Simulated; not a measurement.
# PdO2La2, a composed functional: a self-consistent calculation at fixed positions

Program: an electronic-structure code (development build), plane waves with its own PAW datasets. The cell is a known structure type with other elements put in, then strained and with its atoms displaced. It was generated, and needn't be a real material.

## Input

Lengths are in Å, energies in eV and positions fractional. Keys for the starting density, mixing and convergence are left out.

```yaml
crystal:
  lattice:
    - [0.02656, 3.862886, 0.007574]
    - [3.822114, 0.02656, 0.032605]
    - [1.872557, 1.932694, -5.994695]
  atoms:
    - { symbol: Pd, position: [0.98367, 0.981043, 0.011373] }
    - { symbol: O, position: [0.264193, 0.766274, 0.501551] }
    - { symbol: O, position: [0.768462, 0.262187, 0.486143] }
    - { symbol: La, position: [0.345731, 0.325874, 0.319251] }
    - { symbol: La, position: [0.646604, 0.648721, 0.673858] }
kpoints:
  mp_grid: { grid: [5, 5, 3], shift: [0.0, 0.0, 0.5] }
magnetization:
  spin_polarized: false
scf:
  occupations: { method: gaussian, width: 0.0766 }
  lower_state_search: "off"
hamiltonian:
  pseudopotentials: { kind: paw }
  xc:
    exchange: { pbe: { weight: 1.0, kappa: 0.594, mu: 0.2656 } }
    correlation: pbesol
basis:
  ecutwfc: 420
```

## Result

- Free energy: -20750.5137 eV per cell, -4150.1027 eV per atom (its zero depends on the PAW datasets)
- Energy extrapolated to zero smearing: -20750.5137 eV per cell
- Valence electrons: 52
- k-points at the start of the run: 38
- Spin: not polarised

Electrons near each atom are the smooth valence density's integral over a sphere (radii in Å: Pd 1.40, O 0.95, La 1.40). The spheres may overlap, only waves up to 11 Å⁻¹ are summed, and the values aren't ionic charges.

| Atom | Electrons |
|---|---|
| Pd 1 | 17.24 |
| O 2 | 5.91 |
| O 3 | 5.90 |
| La 4 | 8.67 |
| La 5 | 8.64 |

Long-wave Fourier components of the smooth valence density, as its integral over the cell times exp(-iG·r), in electrons:

| h k l | d, Å | Re | Im |
|---|---|---|---|
| 0 0 1 | 6.014 | -2.44 | -1.76 |
| 1 0 0 | 3.682 | 7.13 | 1.21 |
| 1 0 1 | 3.674 | 8.69 | 0.17 |
| 0 1 0 | 3.660 | 7.73 | 1.11 |
| 0 1 1 | 3.624 | 7.06 | 0.10 |
| 0 0 2 | 3.007 | 15.7 | -1.18 |
| 0 1 -1 | 2.790 | 18.3 | 2.45 |
| 1 0 -1 | 2.787 | 17.5 | 1.98 |
| 1 0 2 | 2.776 | 17.4 | 0.06 |
| 0 1 2 | 2.743 | 18.7 | 0.58 |
| 1 1 1 | 2.736 | 9.04 | 3.77 |
| 1 -1 0 | 2.698 | 8.86 | -0.43 |
| 1 1 0 | 2.504 | 15.3 | 0.41 |
| 1 1 2 | 2.476 | 14.7 | -0.56 |

This state isn't known to be the ground state.
